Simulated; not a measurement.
# ScB12, a composed functional: a self-consistent calculation at fixed positions

Program: an electronic-structure code (development build), plane waves with its own PAW datasets. The cell is a known structure type with other elements put in, at an estimated volume. It was generated, and needn't be a real material.

## Input

Lengths are in Å, energies in eV and positions fractional. Keys for the starting density, mixing and convergence are left out.

```yaml
crystal:
  lattice:
    - [0.0, 3.696973, 3.696973]
    - [3.696973, 0.0, 3.696973]
    - [3.696973, 3.696973, 0.0]
  atoms:
    - { symbol: Sc, position: [0.0, 0.0, 0.0] }
    - { symbol: B, position: [0.83962, 0.5, 0.5] }
    - { symbol: B, position: [0.83962, 0.5, 0.16038] }
    - { symbol: B, position: [0.5, 0.83962, 0.16038] }
    - { symbol: B, position: [0.5, 0.83962, 0.5] }
    - { symbol: B, position: [0.16038, 0.5, 0.5] }
    - { symbol: B, position: [0.5, 0.16038, 0.5] }
    - { symbol: B, position: [0.5, 0.16038, 0.83962] }
    - { symbol: B, position: [0.16038, 0.5, 0.83962] }
    - { symbol: B, position: [0.16038, 0.83962, 0.5] }
    - { symbol: B, position: [0.5, 0.5, 0.83962] }
    - { symbol: B, position: [0.5, 0.5, 0.16038] }
    - { symbol: B, position: [0.83962, 0.16038, 0.5] }
kpoints:
  mp_grid: { grid: [4, 4, 4], shift: [0.0, 0.0, 0.0] }
magnetization:
  spin_polarized: false
scf:
  occupations: { method: fermi_dirac, width: 0.0623 }
  lower_state_search: "off"
hamiltonian:
  pseudopotentials: { kind: paw }
  xc: { exchange: slater, correlation: vwn5 }
basis:
  ecutwfc: 420
```

## Result

- Free energy: -3889.5596 eV per cell, -299.1969 eV per atom (its zero depends on the PAW datasets)
- Energy extrapolated to zero smearing: -3889.5301 eV per cell
- Valence electrons: 47
- k-points at the start of the run: 8
- Spin: not polarised

Electrons near each atom are the smooth valence density's integral over a sphere (radii in Å: Sc 1.40, B 1.15). The spheres may overlap, only waves up to 11 Å⁻¹ are summed, and the values aren't ionic charges.

| Atom | Electrons |
|---|---|
| Sc 1 | 9.61 |
| B 2 | 3.49 |
| B 3 | 3.49 |
| B 4 | 3.49 |
| B 5 | 3.49 |
| B 6 | 3.49 |
| B 7 | 3.49 |
| B 8 | 3.49 |
| B 9 | 3.49 |
| B 10 | 3.49 |
| B 11 | 3.49 |
| B 12 | 3.49 |
| B 13 | 3.49 |

Long-wave Fourier components of the smooth valence density, as its integral over the cell times exp(-iG·r), in electrons:

| h k l | d, Å | Re | Im |
|---|---|---|---|
| 0 1 0 | 4.269 | 2.28 | 0.00 |
| 1 0 0 | 4.269 | 2.28 | 0.00 |
| 1 1 1 | 4.269 | 2.28 | 0.00 |
| 0 0 1 | 4.269 | 2.28 | 0.00 |
| 0 1 1 | 3.697 | 6.75 | 0.00 |
| 1 0 1 | 3.697 | 6.75 | 0.00 |
| 1 1 0 | 3.697 | 6.75 | 0.00 |
| 1 1 2 | 2.614 | 2.02 | 0.00 |
| 1 -1 0 | 2.614 | 2.02 | 0.00 |
| 0 1 -1 | 2.614 | 2.02 | 0.00 |
| 1 0 -1 | 2.614 | 2.02 | 0.00 |
| 1 2 1 | 2.614 | 2.02 | 0.00 |
| 2 1 1 | 2.614 | 2.02 | 0.00 |
| 0 2 1 | 2.229 | 6.91 | 0.00 |

This state isn't known to be the ground state.
